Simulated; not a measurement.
# Er2B6Mo2, PBE: a self-consistent calculation at fixed positions

Program: an electronic-structure code (development build), plane waves with its own PAW datasets. The cell is strained, with displaced atoms. It was generated, and needn't be a real material.

## Input

Lengths are in Å, energies in eV and positions fractional. Keys for the starting density, mixing and convergence are left out.

```yaml
crystal:
  lattice:
    - [6.515569, -0.044111, 0.091127]
    - [-0.020472, 3.154073, 0.00972]
    - [-0.970227, 0.023353, 5.165611]
  atoms:
    - { symbol: Er, position: [0.278065, 0.202892, 0.790983] }
    - { symbol: Er, position: [0.697169, 0.757601, 0.206087] }
    - { symbol: B, position: [0.951993, 0.25998, 0.409036] }
    - { symbol: B, position: [0.008122, 0.742876, 0.601382] }
    - { symbol: Mo, position: [0.77189, 0.279736, 0.691468] }
    - { symbol: Mo, position: [0.210668, 0.713119, 0.339846] }
    - { symbol: B, position: [0.018316, 0.191881, 0.102516] }
    - { symbol: B, position: [0.984729, 0.732426, 0.923746] }
    - { symbol: B, position: [0.462318, 0.173718, 0.414656] }
    - { symbol: B, position: [0.534339, 0.66505, 0.579296] }
kpoints:
  mp_grid: { grid: [3, 6, 4], shift: [0.0, 0.0, 0.0] }
magnetization:
  spin_polarized: false
scf:
  occupations: { method: fermi_dirac }
  lower_state_search: "off"
hamiltonian:
  pseudopotentials: { kind: paw }
  xc: pbe
basis:
  ecutwfc: 420
```

## Result

- Free energy: -35022.3702 eV per cell, -3502.2370 eV per atom (its zero depends on the PAW datasets)
- Energy extrapolated to zero smearing: -35021.8889 eV per cell
- Valence electrons: 90
- k-points at the start of the run: 38
- Spin: not polarised

Electrons near each atom are the smooth valence density's integral over a sphere (radii in Å: Er 1.40, B 1.15, Mo 1.40). The spheres may overlap, only waves up to 11 Å⁻¹ are summed, and the values aren't ionic charges.

| Atom | Electrons |
|---|---|
| Er 1 | 20.47 |
| Er 2 | 20.48 |
| B 3 | 3.54 |
| B 4 | 3.60 |
| Mo 5 | 13.38 |
| Mo 6 | 13.31 |
| B 7 | 3.37 |
| B 8 | 3.38 |
| B 9 | 3.26 |
| B 10 | 3.40 |

Long-wave Fourier components of the smooth valence density, as its integral over the cell times exp(-iG·r), in electrons:

| h k l | d, Å | Re | Im |
|---|---|---|---|
| 1 0 0 | 6.420 | -0.18 | 0.02 |
| 0 0 1 | 5.179 | -4.29 | 0.81 |
| 1 0 -1 | 4.416 | -15.0 | -0.30 |
| 1 0 1 | 3.731 | 13.6 | 2.86 |
| 2 0 0 | 3.210 | -33.0 | -5.11 |
| 0 1 0 | 3.154 | 1.81 | 0.62 |
| 2 0 -1 | 2.965 | 15.2 | 2.79 |
| 1 -1 0 | 2.844 | 11.6 | -2.30 |
| 1 1 0 | 2.817 | -14.0 | -4.80 |
| 0 1 1 | 2.701 | 36.7 | 1.79 |
| 0 1 -1 | 2.686 | -30.6 | -2.89 |
| 0 0 2 | 2.589 | -27.3 | 0.87 |
| 1 -1 -1 | 2.583 | 0.51 | 0.62 |
| 1 0 -2 | 2.558 | -17.4 | -2.85 |

This state isn't known to be the ground state.
